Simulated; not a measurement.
# Tl2Ca4Bi2O6, PBE: a self-consistent calculation at fixed positions

Program: an electronic-structure code (development build), plane waves with its own PAW datasets. The cell is a known structure type with other elements put in, then strained and with its atoms displaced. It was generated, and needn't be a real material.

## Input

Lengths are in Å, energies in eV and positions fractional. Keys for the starting density, mixing and convergence are left out.

```yaml
crystal:
  lattice:
    - [3.89513, -0.020179, -0.06884]
    - [-1.965041, 3.500021, 0.044304]
    - [-0.330252, 0.054751, 18.716101]
  atoms:
    - { symbol: Tl, position: [0.666517, 0.348608, 0.747682] }
    - { symbol: Tl, position: [0.296483, 0.665387, 0.250279] }
    - { symbol: Ca, position: [0.34369, 0.620889, 0.615179] }
    - { symbol: Ca, position: [0.666494, 0.312587, 0.105662] }
    - { symbol: Ca, position: [0.303983, 0.649555, 0.894169] }
    - { symbol: Ca, position: [0.598978, 0.329158, 0.398448] }
    - { symbol: Bi, position: [0.957453, 0.988966, 0.498697] }
    - { symbol: Bi, position: [0.975093, 0.960409, 0.995554] }
    - { symbol: O, position: [0.645292, 0.298084, 0.62487] }
    - { symbol: O, position: [0.314619, 0.692421, 0.144941] }
    - { symbol: O, position: [0.65001, 0.315647, 0.868886] }
    - { symbol: O, position: [0.417841, 0.720801, 0.363891] }
    - { symbol: O, position: [0.342874, 0.703224, 0.745325] }
    - { symbol: O, position: [0.663171, 0.325281, 0.256585] }
kpoints:
  mp_grid: { grid: [5, 5, 1], shift: [0.5, 0.5, 0.5] }
magnetization:
  spin_polarized: false
scf:
  occupations: { method: fermi_dirac }
  lower_state_search: "off"
hamiltonian:
  pseudopotentials: { kind: paw }
  xc: pbe
basis:
  ecutwfc: 420
```

## Result

- Free energy: -58355.8277 eV per cell, -4168.2734 eV per atom (its zero depends on the PAW datasets)
- Energy extrapolated to zero smearing: -58355.7105 eV per cell
- Valence electrons: 132
- k-points at the start of the run: 13
- Spin: not polarised

Electrons near each atom are the smooth valence density's integral over a sphere (radii in Å: Tl 1.40, Ca 1.40, Bi 1.40, O 0.95). The spheres may overlap, only waves up to 11 Å⁻¹ are summed, and the values aren't ionic charges.

| Atom | Electrons |
|---|---|
| Tl 1 | 11.30 |
| Tl 2 | 11.53 |
| Ca 3 | 8.72 |
| Ca 4 | 8.59 |
| Ca 5 | 8.68 |
| Ca 6 | 8.77 |
| Bi 7 | 12.94 |
| Bi 8 | 13.00 |
| O 9 | 5.60 |
| O 10 | 5.68 |
| O 11 | 5.58 |
| O 12 | 5.62 |
| O 13 | 5.58 |
| O 14 | 5.59 |

Long-wave Fourier components of the smooth valence density, as its integral over the cell times exp(-iG·r), in electrons:

| h k l | d, Å | Re | Im |
|---|---|---|---|
| 0 0 1 | 18.707 | -0.84 | 0.31 |
| 0 0 2 | 9.354 | -2.41 | 0.65 |
| 0 0 3 | 6.236 | 1.52 | 2.02 |
| 0 0 4 | 4.677 | 4.59 | 4.41 |
| 0 0 5 | 3.741 | -0.99 | 0.02 |
| 0 1 0 | 3.490 | -14.3 | 1.92 |
| 0 1 1 | 3.434 | 5.31 | 0.19 |
| 0 1 -1 | 3.427 | -4.81 | 4.35 |
| 1 -1 0 | 3.415 | -16.0 | -0.91 |
| 1 0 0 | 3.386 | -19.7 | 2.07 |
| 1 -1 -1 | 3.379 | -7.70 | -4.64 |
| 1 0 -1 | 3.348 | 9.14 | -1.98 |
| 1 -1 1 | 3.339 | -1.64 | -1.12 |
| 1 0 1 | 3.315 | 0.51 | -1.47 |

This state isn't known to be the ground state.
